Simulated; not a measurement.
# H4Nb2, r2SCAN: a self-consistent calculation at fixed positions

Program: an electronic-structure code (development build), plane waves with its own PAW datasets. The cell is a known structure type with other elements put in, at an estimated volume. It was generated, and needn't be a real material.

## Input

Lengths are in Å, energies in eV and positions fractional. Keys for the starting density, mixing and convergence are left out.

```yaml
crystal:
  lattice:
    - [0.0, 2.691055, 0.0]
    - [3.72235, -1.345528, 0.0]
    - [-0.673317, 1.345528, -5.397936]
  atoms:
    - { symbol: H, position: [0.2069, 0.2541, 0.9743] }
    - { symbol: H, position: [0.9271, 0.7459, 0.0257] }
    - { symbol: Nb, position: [0.8444, 0.3844, 0.6956] }
    - { symbol: Nb, position: [0.1556, 0.6156, 0.3044] }
    - { symbol: H, position: [0.5828, 0.7968, 0.6072] }
    - { symbol: H, position: [0.3932, 0.2032, 0.3928] }
kpoints:
  mp_grid: { grid: [7, 5, 4], shift: [0.5, 0.5, 0.0] }
magnetization:
  spin_polarized: false
scf:
  occupations: { method: gaussian, width: 0.1342 }
  lower_state_search: "off"
hamiltonian:
  pseudopotentials: { kind: paw }
  xc: r2scan
basis:
  ecutwfc: 500
```

## Result

- Free energy: -9189.4006 eV per cell, -1531.5668 eV per atom (its zero depends on the PAW datasets)
- Energy extrapolated to zero smearing: -9189.3913 eV per cell
- Valence electrons: 30
- k-points at the start of the run: 71
- Spin: not polarised

Electrons near each atom are the smooth valence density's integral over a sphere (radii in Å: H 0.66, Nb 1.40). The spheres may overlap, only waves up to 11 Å⁻¹ are summed, and the values aren't ionic charges.

| Atom | Electrons |
|---|---|
| H 1 | 0.65 |
| H 2 | 0.65 |
| Nb 3 | 11.65 |
| Nb 4 | 11.65 |
| H 5 | 0.67 |
| H 6 | 0.67 |

Long-wave Fourier components of the smooth valence density, as its integral over the cell times exp(-iG·r), in electrons:

| h k l | d, Å | Re | Im |
|---|---|---|---|
| 0 0 1 | 5.398 | -6.58 | 0.00 |
| 0 1 0 | 3.694 | -12.1 | 0.00 |
| 0 1 -1 | 3.241 | -5.23 | 0.00 |
| 0 1 1 | 2.886 | 10.7 | 0.00 |
| 0 0 2 | 2.699 | -7.66 | 0.00 |
| 1 0 0 | 2.485 | 5.75 | -0.37 |
| 1 -1 1 | 2.485 | 5.75 | -0.37 |
| 1 0 1 | 2.439 | -8.93 | -0.34 |
| 1 -1 0 | 2.439 | -8.94 | -0.34 |
| 0 1 -2 | 2.320 | 8.19 | 0.00 |
| 1 -1 2 | 2.111 | 5.99 | -0.13 |
| 1 0 -1 | 2.111 | 5.99 | -0.12 |
| 0 1 2 | 2.061 | 2.48 | 0.00 |
| 1 0 2 | 2.029 | 1.78 | -0.28 |

This state isn't known to be the ground state.
